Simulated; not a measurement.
# Ba2Zn2S2O2, a composed functional: a self-consistent calculation at fixed positions

Program: an electronic-structure code (development build), plane waves with its own PAW datasets. The cell is disordered. It was generated, and needn't be a real material.

## Input

Lengths are in Å, energies in eV and positions fractional. Keys for the starting density, mixing and convergence are left out.

```yaml
crystal:
  lattice:
    - [6.707183, -0.34073, 0.163067]
    - [0.056614, 6.294186, 1.157199]
    - [0.771549, 0.476024, 3.935145]
  atoms:
    - { symbol: Ba, position: [0.414643, 0.360802, 0.055229] }
    - { symbol: Ba, position: [0.60091, 0.860354, 0.0843] }
    - { symbol: Zn, position: [0.77863, 0.436334, 0.406614] }
    - { symbol: Zn, position: [0.073526, 0.366872, 0.67713] }
    - { symbol: S, position: [0.237881, 0.98213, 0.712258] }
    - { symbol: S, position: [0.995564, 0.726386, 0.686533] }
    - { symbol: O, position: [0.159309, 0.985215, 0.237576] }
    - { symbol: O, position: [0.938853, 0.079079, 0.088735] }
kpoints:
  mp_grid: { grid: [3, 3, 5], shift: [0.5, 0.5, 0.5] }
magnetization:
  spin_polarized: false
scf:
  occupations: { method: fermi_dirac, width: 0.0532 }
  lower_state_search: "off"
hamiltonian:
  pseudopotentials: { kind: paw }
  xc: { exchange: { b88: 0.26, rpw86: 0.74 }, correlation: pbe }
basis:
  ecutwfc: 420
```

## Result

- Free energy: -21646.3552 eV per cell, -2705.7944 eV per atom (its zero depends on the PAW datasets)
- Energy extrapolated to zero smearing: -21646.3310 eV per cell
- Valence electrons: 68
- k-points at the start of the run: 23
- Spin: not polarised

Electrons near each atom are the smooth valence density's integral over a sphere (radii in Å: Ba 1.40, Zn 1.40, S 1.32, O 0.95). The spheres may overlap, only waves up to 11 Å⁻¹ are summed, and the values aren't ionic charges.

| Atom | Electrons |
|---|---|
| Ba 1 | 7.50 |
| Ba 2 | 7.44 |
| Zn 3 | 11.17 |
| Zn 4 | 11.34 |
| S 5 | 5.36 |
| S 6 | 5.28 |
| O 7 | 5.52 |
| O 8 | 5.47 |

Long-wave Fourier components of the smooth valence density, as the integral over the cell of the density times exp(-iG·r), in electrons:

| h k l | d, Å | Re | Im |
|---|---|---|---|
| 1 0 0 | 6.534 | 12.8 | -0.88 |
| 0 1 0 | 6.084 | -2.62 | -9.05 |
| 1 -1 0 | 4.705 | 2.28 | -3.87 |
| 1 1 0 | 4.237 | -3.15 | -13.6 |
| 0 0 1 | 3.757 | -0.96 | -1.75 |
| 0 1 1 | 3.756 | 13.7 | -3.07 |
| 1 0 1 | 3.638 | 0.28 | 4.54 |
| 1 1 1 | 3.516 | -1.46 | -1.45 |
| 2 0 0 | 3.267 | 1.46 | -5.19 |
| 1 -1 -1 | 3.047 | 17.4 | 13.0 |
| 0 2 0 | 3.042 | 10.6 | 18.2 |
| 2 -1 0 | 3.013 | -1.20 | -2.96 |
| 1 0 -1 | 2.975 | -14.9 | -9.58 |
| 1 -2 0 | 2.875 | 3.22 | 1.68 |

This state isn't known to be the ground state.
